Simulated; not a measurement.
# Cu2As2O7, a composed functional: a self-consistent calculation at fixed positions

Program: an electronic-structure code (development build), plane waves with its own PAW datasets. The cell is a slab in vacuum. It was generated, and needn't be a real material.

## Input

Lengths are in Å, energies in eV and positions fractional. Keys for the starting density, mixing and convergence are left out.

```yaml
crystal:
  lattice:
    - [5.599494, 0.0, 0.0]
    - [-1.969715, -6.330769, 0.0]
    - [0.0, 0.0, 12.36318]
  atoms:
    - { symbol: Cu, position: [0.707221, 0.196084, 0.101342] }
    - { symbol: Cu, position: [0.36128, 0.40397, 0.2303] }
    - { symbol: As, position: [0.256971, 0.876386, 0.267049] }
    - { symbol: As, position: [0.805263, 0.714087, 0.063359] }
    - { symbol: O, position: [0.029208, 0.799031, 0.166126] }
    - { symbol: O, position: [0.442591, 0.125512, 0.218305] }
    - { symbol: O, position: [0.619869, 0.467041, 0.120189] }
    - { symbol: O, position: [0.069955, 0.306689, 0.067372] }
    - { symbol: O, position: [0.605245, 0.881248, 0.04294] }
    - { symbol: O, position: [0.981498, 0.279259, 0.265389] }
    - { symbol: O, position: [0.442074, 0.715938, 0.293699] }
kpoints:
  mp_grid: { grid: [4, 3, 1], shift: [0.5, 0.0, 0.0] }
magnetization:
  spin_polarized: false
scf:
  occupations: { method: gaussian, width: 0.0119 }
  lower_state_search: "off"
hamiltonian:
  pseudopotentials: { kind: paw }
  xc: { exchange: { rpbe: 0.26, pbe: 0.74 }, correlation: pbe }
basis:
  ecutwfc: 420
```

## Result

- Free energy: -26928.8526 eV per cell, -2448.0775 eV per atom (its zero depends on the PAW datasets)
- Energy extrapolated to zero smearing: -26928.8526 eV per cell
- Valence electrons: 110
- k-points at the start of the run: 6
- Spin: not polarised

Electrons near each atom are the smooth valence density's integral over a sphere (radii in Å: Cu 1.40, As 1.40, O 0.95). The spheres may overlap, only waves up to 11 Å⁻¹ are summed, and the values aren't ionic charges.

| Atom | Electrons |
|---|---|
| Cu 1 | 18.47 |
| Cu 2 | 18.45 |
| As 3 | 15.29 |
| As 4 | 14.97 |
| O 5 | 5.81 |
| O 6 | 5.67 |
| O 7 | 5.68 |
| O 8 | 5.28 |
| O 9 | 5.55 |
| O 10 | 5.26 |
| O 11 | 5.62 |

Long-wave Fourier components of the smooth valence density, as its integral over the cell times exp(-iG·r), in electrons:

| h k l | d, Å | Re | Im |
|---|---|---|---|
| 0 0 1 | 12.363 | 46.4 | -80.1 |
| 0 1 0 | 6.331 | -2.02 | -5.62 |
| 0 0 2 | 6.182 | -24.9 | -43.3 |
| 0 1 1 | 5.635 | -7.48 | -1.71 |
| 0 1 -1 | 5.635 | 6.48 | -7.67 |
| 1 0 0 | 5.347 | -14.5 | 3.19 |
| 1 0 1 | 4.907 | -13.3 | 40.6 |
| 1 0 -1 | 4.907 | 11.3 | 12.8 |
| 1 -1 0 | 4.858 | -0.51 | -2.75 |
| 1 -1 1 | 4.521 | -3.20 | -1.81 |
| 1 -1 -1 | 4.521 | 5.23 | -3.11 |
| 0 1 2 | 4.423 | -8.33 | 8.69 |
| 0 1 -2 | 4.423 | 16.3 | 3.12 |
| 0 0 3 | 4.121 | -4.16 | 0.08 |

This state isn't known to be the ground state.
